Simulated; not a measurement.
# Tl4Cl4, a composed functional: a self-consistent calculation at fixed positions

Program: an electronic-structure code (development build), plane waves with its own PAW datasets. The cell is strained, with displaced atoms. It was generated, and needn't be a real material.

## Input

Lengths are in Å, energies in eV and positions fractional. Keys for the starting density, mixing and convergence are left out.

```yaml
crystal:
  lattice:
    - [3.918393, 3.827645, -3.878161]
    - [-4.038393, 4.009824, 3.94034]
    - [3.85168, -0.02891, 3.782537]
  atoms:
    - { symbol: Tl, position: [0.02174, 0.014855, 0.02246] }
    - { symbol: Tl, position: [0.490312, 0.49637, 0.982889] }
    - { symbol: Tl, position: [0.72703, 0.254262, 0.518959] }
    - { symbol: Tl, position: [0.276881, 0.775825, 0.513228] }
    - { symbol: Cl, position: [0.245816, 0.223649, 0.475001] }
    - { symbol: Cl, position: [0.759522, 0.743107, 0.45106] }
    - { symbol: Cl, position: [0.488725, 0.013726, 0.039509] }
    - { symbol: Cl, position: [0.987349, 0.473356, 0.949414] }
kpoints:
  mp_grid: { grid: [3, 3, 4], shift: [0.0, 0.0, 0.5] }
magnetization:
  spin_polarized: false
scf:
  occupations: { method: methfessel_paxton, width: 0.0626 }
  lower_state_search: "off"
hamiltonian:
  pseudopotentials: { kind: paw }
  xc: { exchange: pbe, correlation: lda }
basis:
  ecutwfc: 420
```

## Result

- Free energy: -50559.8863 eV per cell, -6319.9858 eV per atom (its zero depends on the PAW datasets)
- Energy extrapolated to zero smearing: -50559.8863 eV per cell
- Valence electrons: 80
- k-points at the start of the run: 18
- Spin: not polarised

Electrons near each atom are the smooth valence density's integral over a sphere (radii in Å: Tl 1.40, Cl 1.28). The spheres may overlap, only waves up to 11 Å⁻¹ are summed, and the values aren't ionic charges.

| Atom | Electrons |
|---|---|
| Tl 1 | 11.15 |
| Tl 2 | 11.13 |
| Tl 3 | 11.15 |
| Tl 4 | 11.13 |
| Cl 5 | 6.22 |
| Cl 6 | 6.20 |
| Cl 7 | 6.22 |
| Cl 8 | 6.21 |

Long-wave Fourier components of the smooth valence density, as its integral over the cell times exp(-iG·r), in electrons:

| h k l | d, Å | Re | Im |
|---|---|---|---|
| 0 1 0 | 6.511 | 2.26 | -2.89 |
| 1 0 0 | 6.314 | -2.91 | -2.02 |
| 1 -1 0 | 5.574 | 0.14 | -3.57 |
| 0 0 1 | 5.397 | -0.17 | -0.51 |
| 0 1 -1 | 4.194 | -2.88 | 2.94 |
| 0 1 1 | 4.117 | -0.59 | -6.98 |
| 1 0 1 | 4.106 | 2.32 | -1.33 |
| 1 0 -1 | 4.099 | 2.10 | -1.76 |
| 1 1 0 | 3.917 | 15.0 | -4.96 |
| 1 -1 1 | 3.912 | 15.5 | -2.36 |
| 1 -1 -1 | 3.844 | 16.3 | 6.58 |
| 1 -2 0 | 3.401 | 0.97 | -1.91 |
| 2 -1 0 | 3.316 | 3.73 | -0.93 |
| 0 2 0 | 3.255 | 0.22 | 0.71 |

This state isn't known to be the ground state.
